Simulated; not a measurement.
# F11NaZr2Ag, r2SCAN: a self-consistent calculation at fixed positions

Program: an electronic-structure code (development build), plane waves with its own PAW datasets. The cell matches entry 1509316 of the Crystallography Open Database, at 0.987 times its volume per atom.

## Input

Lengths are in Å, energies in eV and positions fractional. Keys for the starting density, mixing and convergence are left out.

```yaml
crystal:
  lattice:
    - [7.773752, 0.0, 0.0]
    - [-0.654154, 5.636443, 0.0]
    - [-2.135328, -1.875486, 5.062485]
  atoms:
    - { symbol: F, position: [0.3462, 0.7313, 0.6012] }
    - { symbol: F, position: [0.6538, 0.2687, 0.3988] }
    - { symbol: F, position: [0.0108, 0.3366, 0.3448] }
    - { symbol: F, position: [0.9892, 0.6634, 0.6552] }
    - { symbol: Na, position: [0.0, 0.0, 0.0] }
    - { symbol: F, position: [0.5, 0.5, 0.0] }
    - { symbol: F, position: [0.3136, 0.222, 0.519] }
    - { symbol: F, position: [0.6864, 0.778, 0.481] }
    - { symbol: Zr, position: [0.2311, 0.5042, 0.7359] }
    - { symbol: Zr, position: [0.7689, 0.4958, 0.2641] }
    - { symbol: F, position: [0.1106, 0.2627, 0.8416] }
    - { symbol: F, position: [0.8894, 0.7373, 0.1584] }
    - { symbol: F, position: [0.7144, 0.204, 0.9431] }
    - { symbol: F, position: [0.2856, 0.796, 0.0569] }
    - { symbol: Ag, position: [0.5, 0.0, 0.5] }
kpoints:
  mp_grid: { grid: [3, 4, 4], shift: [0.0, 0.0, 0.5] }
magnetization:
  spin_polarized: false
scf:
  occupations: { method: fermi_dirac }
  lower_state_search: "off"
hamiltonian:
  pseudopotentials: { kind: paw }
  xc: r2scan
basis:
  ecutwfc: 500
```

## Result

- Free energy: -26408.0619 eV per cell, -1760.5375 eV per atom (its zero depends on the PAW datasets)
- Energy extrapolated to zero smearing: -26407.9921 eV per cell
- Valence electrons: 129
- k-points at the start of the run: 24
- Spin: not polarised

Electrons near each atom are the smooth valence density's integral over a sphere (radii in Å: F 0.96, Na 1.40, Zr 1.40, Ag 1.40). The spheres may overlap, only waves up to 11 Å⁻¹ are summed, and the values aren't ionic charges.

| Atom | Electrons |
|---|---|
| F 1 | 6.78 |
| F 2 | 6.78 |
| F 3 | 6.80 |
| F 4 | 6.80 |
| Na 5 | 8.35 |
| F 6 | 6.80 |
| F 7 | 6.76 |
| F 8 | 6.76 |
| Zr 9 | 10.51 |
| Zr 10 | 10.51 |
| F 11 | 6.78 |
| F 12 | 6.78 |
| F 13 | 6.77 |
| F 14 | 6.77 |
| Ag 15 | 17.96 |

Long-wave Fourier components of the smooth valence density, as the integral over the cell of the density times exp(-iG·r), in electrons:

| h k l | d, Å | Re | Im |
|---|---|---|---|
| 1 0 0 | 7.011 | -5.42 | 0.00 |
| 1 0 -1 | 5.289 | -3.38 | 0.00 |
| 0 1 0 | 5.285 | -3.50 | 0.00 |
| 0 0 1 | 5.062 | -14.5 | 0.00 |
| 1 -1 0 | 4.823 | -14.3 | 0.00 |
| 0 1 -1 | 4.524 | -6.72 | 0.00 |
| 1 1 -1 | 4.126 | 56.2 | 0.00 |
| 1 1 0 | 3.799 | -8.29 | 0.00 |
| 2 0 -1 | 3.697 | -9.76 | 0.00 |
| 1 -1 1 | 3.543 | 3.06 | 0.00 |
| 2 0 0 | 3.505 | 4.45 | 0.00 |
| 1 0 1 | 3.471 | 42.3 | 0.00 |
| 1 -1 -1 | 3.443 | 36.2 | 0.00 |
| 2 -1 0 | 3.317 | 36.9 | 0.00 |

This state isn't known to be the ground state.
